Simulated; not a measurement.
# F12Cu2Mn2, a composed functional: a self-consistent calculation at fixed positions

Program: an electronic-structure code (development build), plane waves with its own PAW datasets. The cell is a known structure type with other elements put in, then strained and with its atoms displaced. It was generated, and needn't be a real material.

## Input

Lengths are in Å, energies in eV and positions fractional. Keys for the starting density, mixing and convergence are left out.

```yaml
crystal:
  lattice:
    - [2.329374, 4.134056, 0.008888]
    - [-4.837132, 0.054279, 0.038484]
    - [-2.367493, -1.250393, 9.307477]
  atoms:
    - { symbol: F, position: [0.38205, 0.246343, 0.144575] }
    - { symbol: F, position: [0.652314, 0.763766, 0.892723] }
    - { symbol: Cu, position: [0.980628, 0.019476, 0.008913] }
    - { symbol: Cu, position: [0.443381, 0.467025, 0.494145] }
    - { symbol: F, position: [0.705071, 0.950896, 0.111629] }
    - { symbol: F, position: [0.240524, 0.037806, 0.86153] }
    - { symbol: F, position: [0.46296, 0.8749, 0.372828] }
    - { symbol: F, position: [0.550516, 0.106002, 0.62563] }
    - { symbol: F, position: [0.021548, 0.586992, 0.140264] }
    - { symbol: F, position: [0.96427, 0.403011, 0.855073] }
    - { symbol: F, position: [0.102472, 0.156856, 0.364424] }
    - { symbol: F, position: [0.881889, 0.785861, 0.60205] }
    - { symbol: F, position: [0.764271, 0.446924, 0.376753] }
    - { symbol: F, position: [0.230653, 0.437327, 0.623873] }
    - { symbol: Mn, position: [0.725943, 0.201668, 0.247678] }
    - { symbol: Mn, position: [0.353365, 0.830731, 0.774647] }
kpoints:
  mp_grid: { grid: [5, 4, 2], shift: [0.0, 0.5, 0.0] }
magnetization:
  spin_polarized: false
scf:
  occupations: { method: fermi_dirac }
  lower_state_search: "off"
hamiltonian:
  pseudopotentials: { kind: paw }
  xc: { exchange: r2scan, correlation: pbe }
basis:
  ecutwfc: 500
```

## Result

- Free energy: -30778.0306 eV per cell, -1923.6269 eV per atom (its zero depends on the PAW datasets)
- Energy extrapolated to zero smearing: -30777.7403 eV per cell
- Valence electrons: 152
- k-points at the start of the run: 20
- Spin: not polarised

Electrons near each atom are the smooth valence density's integral over a sphere (radii in Å: F 0.96, Cu 1.40, Mn 1.40). The spheres may overlap, only waves up to 11 Å⁻¹ are summed, and the values aren't ionic charges.

| Atom | Electrons |
|---|---|
| F 1 | 6.76 |
| F 2 | 6.83 |
| Cu 3 | 19.53 |
| Cu 4 | 18.92 |
| F 5 | 6.83 |
| F 6 | 6.76 |
| F 7 | 6.73 |
| F 8 | 6.71 |
| F 9 | 6.69 |
| F 10 | 6.68 |
| F 11 | 6.69 |
| F 12 | 6.63 |
| F 13 | 6.71 |
| F 14 | 6.73 |
| Mn 15 | 15.62 |
| Mn 16 | 15.49 |

Long-wave Fourier components of the smooth valence density, as its integral over the cell times exp(-iG·r), in electrons:

| h k l | d, Å | Re | Im |
|---|---|---|---|
| 0 0 1 | 9.297 | 0.66 | -3.12 |
| 0 0 2 | 4.648 | 6.94 | 2.76 |
| 0 1 0 | 4.184 | 14.1 | -9.07 |
| 1 0 0 | 4.125 | -6.07 | 0.86 |
| 1 -1 -1 | 4.075 | 0.06 | 2.38 |
| 0 1 1 | 4.073 | 9.14 | 6.86 |
| 1 0 -1 | 3.966 | 9.08 | 10.5 |
| 1 -1 0 | 3.958 | 6.47 | 8.97 |
| 1 0 1 | 3.601 | 50.6 | 3.67 |
| 0 1 -1 | 3.601 | 54.5 | 3.71 |
| 1 -1 -2 | 3.541 | 54.3 | 9.36 |
| 0 1 2 | 3.399 | -9.04 | 2.82 |
| 1 -1 1 | 3.322 | -2.87 | 3.76 |
| 1 0 -2 | 3.305 | 3.80 | 1.30 |

This state isn't known to be the ground state.
